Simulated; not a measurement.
# Yb2Ni4, a composed functional: a self-consistent calculation at fixed positions

Program: an electronic-structure code (development build), plane waves with its own PAW datasets. The cell is a known structure type with other elements put in, at an estimated volume. It was generated, and needn't be a real material.

## Input

Lengths are in Å, energies in eV and positions fractional. Keys for the starting density, mixing and convergence are left out.

```yaml
crystal:
  lattice:
    - [0.0, 3.544202, 3.544202]
    - [3.544202, 0.0, 3.544202]
    - [3.544202, 3.544202, 0.0]
  atoms:
    - { symbol: Yb, position: [0.0, 0.0, 0.0] }
    - { symbol: Yb, position: [0.25, 0.25, 0.25] }
    - { symbol: Ni, position: [0.625, 0.625, 0.625] }
    - { symbol: Ni, position: [0.125, 0.625, 0.625] }
    - { symbol: Ni, position: [0.625, 0.625, 0.125] }
    - { symbol: Ni, position: [0.625, 0.125, 0.625] }
kpoints:
  mp_grid: { grid: [5, 5, 5], shift: [0.0, 0.0, 0.0] }
magnetization:
  spin_polarized: false
scf:
  occupations: { method: methfessel_paxton, width: 0.0778 }
  lower_state_search: "off"
hamiltonian:
  pseudopotentials: { kind: paw }
  xc: { exchange: { b88: 0.31, pbe: 0.69 }, correlation: lyp }
basis:
  ecutwfc: 420
```

## Result

- Free energy: -50962.2604 eV per cell, -8493.7101 eV per atom (its zero depends on the PAW datasets)
- Energy extrapolated to zero smearing: -50962.2701 eV per cell
- Valence electrons: 120
- k-points at the start of the run: 10
- Spin: not polarised

Electrons near each atom are the smooth valence density's integral over a sphere (radii in Å: Yb 1.40, Ni 1.38). The spheres may overlap, only waves up to 11 Å⁻¹ are summed, and the values aren't ionic charges.

| Atom | Electrons |
|---|---|
| Yb 1 | 22.15 |
| Yb 2 | 22.15 |
| Ni 3 | 17.80 |
| Ni 4 | 17.80 |
| Ni 5 | 17.80 |
| Ni 6 | 17.80 |

Long-wave Fourier components of the smooth valence density, as its integral over the cell times exp(-iG·r), in electrons:

| h k l | d, Å | Re | Im |
|---|---|---|---|
| 1 1 1 | 4.093 | -2.62 | -2.62 |
| 0 0 1 | 4.093 | -2.62 | 2.62 |
| 0 1 0 | 4.093 | -2.62 | 2.62 |
| 1 0 0 | 4.093 | -2.62 | 2.62 |
| 1 1 2 | 2.506 | 29.1 | 0.00 |
| 1 2 1 | 2.506 | 29.1 | 0.00 |
| 1 -1 0 | 2.506 | 29.1 | 0.00 |
| 2 1 1 | 2.506 | 29.1 | 0.00 |
| 0 1 -1 | 2.506 | 29.1 | 0.00 |
| 1 0 -1 | 2.506 | 29.1 | 0.00 |
| 0 2 1 | 2.137 | 28.4 | 28.4 |
| 1 2 2 | 2.137 | 28.4 | -28.4 |
| 2 0 1 | 2.137 | 28.4 | 28.4 |
| 2 1 2 | 2.137 | 28.4 | -28.4 |

This state isn't known to be the ground state.
